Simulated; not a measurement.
# Li2Rh2Sn8, PBE: a self-consistent calculation at fixed positions

Program: an electronic-structure code (development build), plane waves with its own PAW datasets. The cell is a slab in vacuum. It was generated, and needn't be a real material.

## Input

Lengths are in Å, energies in eV and positions fractional. Keys for the starting density, mixing and convergence are left out.

```yaml
crystal:
  lattice:
    - [6.669388, 0.0, 0.0]
    - [3.089744, 7.016844, 0.0]
    - [0.0, 0.0, 21.67955136]
  atoms:
    - { symbol: Li, position: [0.069826, 0.213506, 0.46608622] }
    - { symbol: Li, position: [0.665528, 0.99491, 0.59697365] }
    - { symbol: Rh, position: [0.251774, 0.833298, 0.40281565] }
    - { symbol: Rh, position: [0.873671, 0.601238, 0.53355406] }
    - { symbol: Sn, position: [0.58633, 0.49696, 0.45579456] }
    - { symbol: Sn, position: [0.062762, 0.561652, 0.41339733] }
    - { symbol: Sn, position: [0.349442, 0.336188, 0.5416818] }
    - { symbol: Sn, position: [0.857452, 0.277078, 0.59397732] }
    - { symbol: Sn, position: [0.484619, 0.709805, 0.60792547] }
    - { symbol: Sn, position: [0.815628, 0.074165, 0.39207453] }
    - { symbol: Sn, position: [0.077052, 0.843895, 0.52377514] }
    - { symbol: Sn, position: [0.568815, 0.928874, 0.46811395] }
kpoints:
  mp_grid: { grid: [3, 3, 1], shift: [0.5, 0.5, 0.0] }
magnetization:
  spin_polarized: false
scf:
  occupations: { method: fermi_dirac }
  lower_state_search: "off"
hamiltonian:
  pseudopotentials: { kind: paw }
  xc: pbe
efield:
  axis: 3
  dipole_correction: true
basis:
  ecutwfc: 420
```

## Result

- Free energy: -61408.0009 eV per cell, -5117.3334 eV per atom (its zero depends on the PAW datasets)
- Energy extrapolated to zero smearing: -61407.8785 eV per cell
- Valence electrons: 152
- k-points at the start of the run: 5
- Spin: not polarised

Electrons near each atom are the smooth valence density's integral over a sphere (radii in Å: Li 1.40, Rh 1.40, Sn 1.40). The spheres may overlap, only waves up to 11 Å⁻¹ are summed, and the values aren't ionic charges.

| Atom | Electrons |
|---|---|
| Li 1 | 2.66 |
| Li 2 | 2.56 |
| Rh 3 | 16.05 |
| Rh 4 | 16.15 |
| Sn 5 | 12.14 |
| Sn 6 | 12.10 |
| Sn 7 | 12.13 |
| Sn 8 | 12.08 |
| Sn 9 | 12.09 |
| Sn 10 | 12.15 |
| Sn 11 | 12.19 |
| Sn 12 | 12.18 |

Long-wave Fourier components of the smooth valence density, as its integral over the cell times exp(-iG·r), in electrons:

| h k l | d, Å | Re | Im |
|---|---|---|---|
| 0 0 1 | 21.680 | -134 | -5.44 |
| 0 0 2 | 10.840 | 88.8 | 8.31 |
| 0 0 3 | 7.226 | -34.5 | -7.13 |
| 0 1 0 | 7.017 | -7.92 | 24.0 |
| 0 1 1 | 6.676 | 14.3 | -30.6 |
| 0 1 -1 | 6.676 | 3.20 | -12.0 |
| 1 0 0 | 6.104 | 5.37 | 7.13 |
| 1 1 0 | 5.941 | 13.1 | -4.00 |
| 0 1 2 | 5.890 | -20.2 | 28.9 |
| 0 1 -2 | 5.890 | -0.57 | 0.10 |
| 1 0 1 | 5.875 | -11.0 | -12.3 |
| 1 0 -1 | 5.875 | 1.52 | -0.07 |
| 1 1 1 | 5.730 | 1.88 | -3.68 |
| 1 1 -1 | 5.730 | -18.1 | 7.64 |

This state isn't known to be the ground state.
